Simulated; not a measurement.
# Na2O8Pt6, PBE: a self-consistent calculation at fixed positions

Program: an electronic-structure code (development build), plane waves with its own PAW datasets. The cell is strained, with displaced atoms. It was generated, and needn't be a real material.

## Input

Lengths are in Å, energies in eV and positions fractional. Keys for the starting density, mixing and convergence are left out.

```yaml
crystal:
  lattice:
    - [5.564903, 0.042904, -0.017242]
    - [0.042904, 5.685324, 0.032464]
    - [-0.017242, 0.032464, 5.652444]
  atoms:
    - { symbol: Na, position: [0.981588, 0.040702, 0.989344] }
    - { symbol: Na, position: [0.490643, 0.498963, 0.496605] }
    - { symbol: O, position: [0.252328, 0.258046, 0.267485] }
    - { symbol: O, position: [0.236829, 0.712083, 0.747486] }
    - { symbol: O, position: [0.735248, 0.711209, 0.256355] }
    - { symbol: O, position: [0.773401, 0.277697, 0.763862] }
    - { symbol: O, position: [0.760275, 0.761726, 0.774687] }
    - { symbol: O, position: [0.725175, 0.233351, 0.240421] }
    - { symbol: O, position: [0.213618, 0.272884, 0.743397] }
    - { symbol: O, position: [0.22554, 0.707019, 0.229335] }
    - { symbol: Pt, position: [0.246605, 0.00583, 0.545423] }
    - { symbol: Pt, position: [0.515009, 0.743773, 0.984082] }
    - { symbol: Pt, position: [0.769258, 0.993835, 0.507227] }
    - { symbol: Pt, position: [0.501419, 0.237708, 0.029054] }
    - { symbol: Pt, position: [0.993527, 0.474467, 0.752302] }
    - { symbol: Pt, position: [0.007975, 0.49941, 0.230241] }
kpoints:
  mp_grid: { grid: [3, 3, 3], shift: [0.5, 0.5, 0.0] }
magnetization:
  spin_polarized: false
scf:
  occupations: { method: fermi_dirac }
  lower_state_search: "off"
hamiltonian:
  pseudopotentials: { kind: paw }
  xc: pbe
basis:
  ecutwfc: 420
```

## Result

- Free energy: -82633.5368 eV per cell, -5164.5960 eV per atom (its zero depends on the PAW datasets)
- Energy extrapolated to zero smearing: -82633.4331 eV per cell
- Valence electrons: 174
- k-points at the start of the run: 14
- Spin: not polarised

Electrons near each atom are the smooth valence density's integral over a sphere (radii in Å: Na 1.40, O 0.95, Pt 1.40). The spheres may overlap, only waves up to 11 Å⁻¹ are summed, and the values aren't ionic charges.

| Atom | Electrons |
|---|---|
| Na 1 | 8.67 |
| Na 2 | 8.59 |
| O 3 | 5.79 |
| O 4 | 5.79 |
| O 5 | 5.75 |
| O 6 | 5.99 |
| O 7 | 5.87 |
| O 8 | 5.94 |
| O 9 | 6.07 |
| O 10 | 5.87 |
| Pt 11 | 17.23 |
| Pt 12 | 17.56 |
| Pt 13 | 17.15 |
| Pt 14 | 17.73 |
| Pt 15 | 18.86 |
| Pt 16 | 18.03 |

Long-wave Fourier components of the smooth valence density, as its integral over the cell times exp(-iG·r), in electrons:

| h k l | d, Å | Re | Im |
|---|---|---|---|
| 0 1 0 | 5.684 | -4.54 | -4.82 |
| 0 0 1 | 5.652 | 3.60 | 4.18 |
| 1 0 0 | 5.564 | 4.34 | 1.83 |
| 0 1 1 | 4.031 | -14.6 | 4.17 |
| 1 1 0 | 4.007 | -12.9 | -0.32 |
| 0 1 -1 | 3.985 | -11.1 | -5.27 |
| 1 0 -1 | 3.978 | -13.1 | -1.51 |
| 1 0 1 | 3.953 | -9.55 | 8.70 |
| 1 -1 0 | 3.946 | -8.81 | 7.36 |
| 1 1 1 | 3.275 | 7.80 | -1.22 |
| 1 1 -1 | 3.263 | -13.0 | -2.11 |
| 1 -1 -1 | 3.255 | -1.46 | 1.40 |
| 1 -1 1 | 3.217 | -9.29 | 2.51 |
| 0 2 0 | 2.842 | 0.91 | -5.40 |

This state isn't known to be the ground state.
